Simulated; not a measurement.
# Nd4Co4Si2P2, r2SCAN +U: a self-consistent calculation at fixed positions

Program: an electronic-structure code (development build), plane waves with its own PAW datasets. The cell is a known structure type with other elements put in, at an estimated volume. It was generated, and needn't be a real material.

## Input

Lengths are in Å, energies in eV and positions fractional. Keys for the starting density, mixing and convergence are left out.

```yaml
crystal:
  lattice:
    - [0.0, 6.3307467, 0.0]
    - [4.13254258, 0.0, 0.0]
    - [-4.13254157, 0.0, 9.24887427]
  atoms:
    - { symbol: Nd, position: [0.0, 0.80941, 0.30941], spin: 3.0 }
    - { symbol: Nd, position: [0.5, 0.80941, 0.80941], spin: 3.0 }
    - { symbol: Nd, position: [0.0, 0.19059, 0.69059], spin: 3.0 }
    - { symbol: Nd, position: [0.5, 0.19059, 0.19059], spin: 3.0 }
    - { symbol: Co, position: [0.2949, 0.5, 0.5], spin: 3.0 }
    - { symbol: Co, position: [0.7949, 0.5, 0.0], spin: 3.0 }
    - { symbol: Co, position: [0.2051, 0.5, 0.0], spin: 3.0 }
    - { symbol: Co, position: [0.7051, 0.5, 0.5], spin: 3.0 }
    - { symbol: Si, position: [0.0, 0.0, 0.0], spin: 0.0 }
    - { symbol: Si, position: [0.5, 0.0, 0.5], spin: 0.0 }
    - { symbol: P, position: [0.0, 0.5, 0.5], spin: 0.0 }
    - { symbol: P, position: [0.5, 0.5, 0.0], spin: 0.0 }
kpoints:
  mp_grid: { grid: [3, 5, 2], shift: [0.0, 0.5, 0.0] }
magnetization:
  spin_polarized: true
scf:
  occupations: { method: fermi_dirac }
hamiltonian:
  pseudopotentials: { kind: paw }
  xc: r2scan
  hubbard:
    projectors: all-electron-ortho-atomic
    sites:
      - { species: Co, l: d, u: 3.76, j: 0.83 }
      - { species: Nd, l: f, u: 6.61, j: 0.89 }
basis:
  ecutwfc: 500
```

## Result

- Free energy: -52705.5997 eV per cell, -4392.1333 eV per atom (its zero depends on the PAW datasets)
- Energy extrapolated to zero smearing: -52705.5201 eV per cell
- Valence electrons: 142
- k-points at the start of the run: 16 (the crystal's symmetry wasn't imposed)
- Spin: collinear
- Total spin moment of the cell: about 21.0 μB

Electrons near each atom are the smooth valence density's integral over a sphere (radii in Å: Nd 1.40, Co 1.39, Si 1.40, P 1.39). The spheres may overlap, only waves up to 11 Å⁻¹ are summed, and the values aren't ionic charges. The spin moments are the program's own, from other spheres that don't overlap.

| Atom | Electrons | Spin moment, μB |
|---|---|---|
| Nd 1 | 11.52 | 3.10 |
| Nd 2 | 11.52 | 3.10 |
| Nd 3 | 11.52 | 3.10 |
| Nd 4 | 11.52 | 3.10 |
| Co 5 | 17.15 | 1.56 |
| Co 6 | 17.15 | 1.56 |
| Co 7 | 17.15 | 1.56 |
| Co 8 | 17.15 | 1.56 |
| Si 9 | 3.36 | -0.07 |
| Si 10 | 3.36 | -0.07 |
| P 11 | 6.41 | -0.03 |
| P 12 | 6.41 | -0.03 |

Long-wave Fourier components of the smooth valence density, as its integral over the cell times exp(-iG·r), in electrons:

| h k l | d, Å | Re | Im |
|---|---|---|---|
| 1 0 1 | 5.224 | -0.31 | 0.00 |
| 1 0 -1 | 5.224 | -0.31 | 0.00 |
| 0 0 2 | 4.624 | 42.4 | 0.00 |
| 0 1 0 | 3.773 | -45.4 | 0.00 |
| 0 1 -2 | 3.773 | -45.4 | 0.00 |
| 1 1 -1 | 3.461 | -37.4 | 0.00 |
| 1 -1 1 | 3.461 | -37.4 | 0.00 |
| 2 0 0 | 3.165 | -9.29 | 0.00 |
| 1 0 3 | 2.772 | 32.8 | 0.00 |
| 1 0 -3 | 2.772 | 32.8 | 0.00 |
| 1 1 1 | 2.771 | 8.32 | -0.07 |
| 1 -1 -1 | 2.771 | 8.32 | -0.07 |
| 1 1 -3 | 2.771 | 8.32 | 0.07 |
| 1 -1 3 | 2.771 | 8.32 | 0.07 |

This state isn't known to be the ground state. An open f shell has many self-consistent states, and a run often ends in a higher one.
